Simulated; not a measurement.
# AsLu, a composed functional: a self-consistent calculation at fixed positions

Program: an electronic-structure code (development build), plane waves with its own PAW datasets. The cell is a known structure type with other elements put in, then strained and with its atoms displaced. It was generated, and needn't be a real material.

## Input

Lengths are in Å, energies in eV and positions fractional. Keys for the starting density, mixing and convergence are left out.

```yaml
crystal:
  lattice:
    - [-0.032993, 2.774884, 2.796605]
    - [2.626408, -0.022843, 2.786455]
    - [2.662454, 2.800779, -0.058889]
  atoms:
    - { symbol: As, position: [0.568363, 0.534542, 0.453497] }
    - { symbol: Lu, position: [0.051224, 0.036978, 0.95719] }
kpoints:
  mp_grid: { grid: [6, 6, 6], shift: [0.0, 0.0, 0.0] }
magnetization:
  spin_polarized: false
scf:
  occupations: { method: gaussian, width: 0.0429 }
  lower_state_search: "off"
hamiltonian:
  pseudopotentials: { kind: paw }
  xc:
    exchange: { pbe: { weight: 1.0, kappa: 1.047, mu: 0.1663 } }
    correlation: pbe
basis:
  ecutwfc: 420
```

## Result

- Free energy: -19495.8431 eV per cell, -9747.9216 eV per atom (its zero depends on the PAW datasets)
- Energy extrapolated to zero smearing: -19495.8430 eV per cell
- Valence electrons: 40
- k-points at the start of the run: 112
- Spin: not polarised

Electrons near each atom are the smooth valence density's integral over a sphere (radii in Å: As 1.40, Lu 1.40). The spheres may overlap, only waves up to 11 Å⁻¹ are summed, and the values aren't ionic charges.

| Atom | Electrons |
|---|---|
| As 1 | 14.41 |
| Lu 2 | 23.01 |

Long-wave Fourier components of the smooth valence density, as its integral over the cell times exp(-iG·r), in electrons:

| h k l | d, Å | Re | Im |
|---|---|---|---|
| 0 0 1 | 3.230 | 7.08 | 1.70 |
| 1 0 0 | 3.192 | 7.29 | -1.23 |
| 0 1 0 | 3.173 | 7.00 | -1.82 |
| 1 1 1 | 3.140 | 7.14 | -1.34 |
| 1 1 0 | 2.820 | 21.8 | -14.6 |
| 1 0 1 | 2.799 | 26.0 | -2.19 |
| 0 1 1 | 2.660 | 25.1 | 1.28 |
| 0 1 -1 | 2.004 | 17.3 | -9.53 |
| 2 1 1 | 1.970 | 15.1 | -12.0 |
| 1 0 -1 | 1.960 | 15.4 | -11.4 |
| 1 1 2 | 1.929 | 18.9 | -0.62 |
| 1 -1 0 | 1.927 | 18.7 | -2.52 |
| 1 2 1 | 1.911 | 16.1 | -9.57 |
| 1 1 -1 | 1.710 | 3.60 | -2.88 |

This state isn't known to be the ground state.
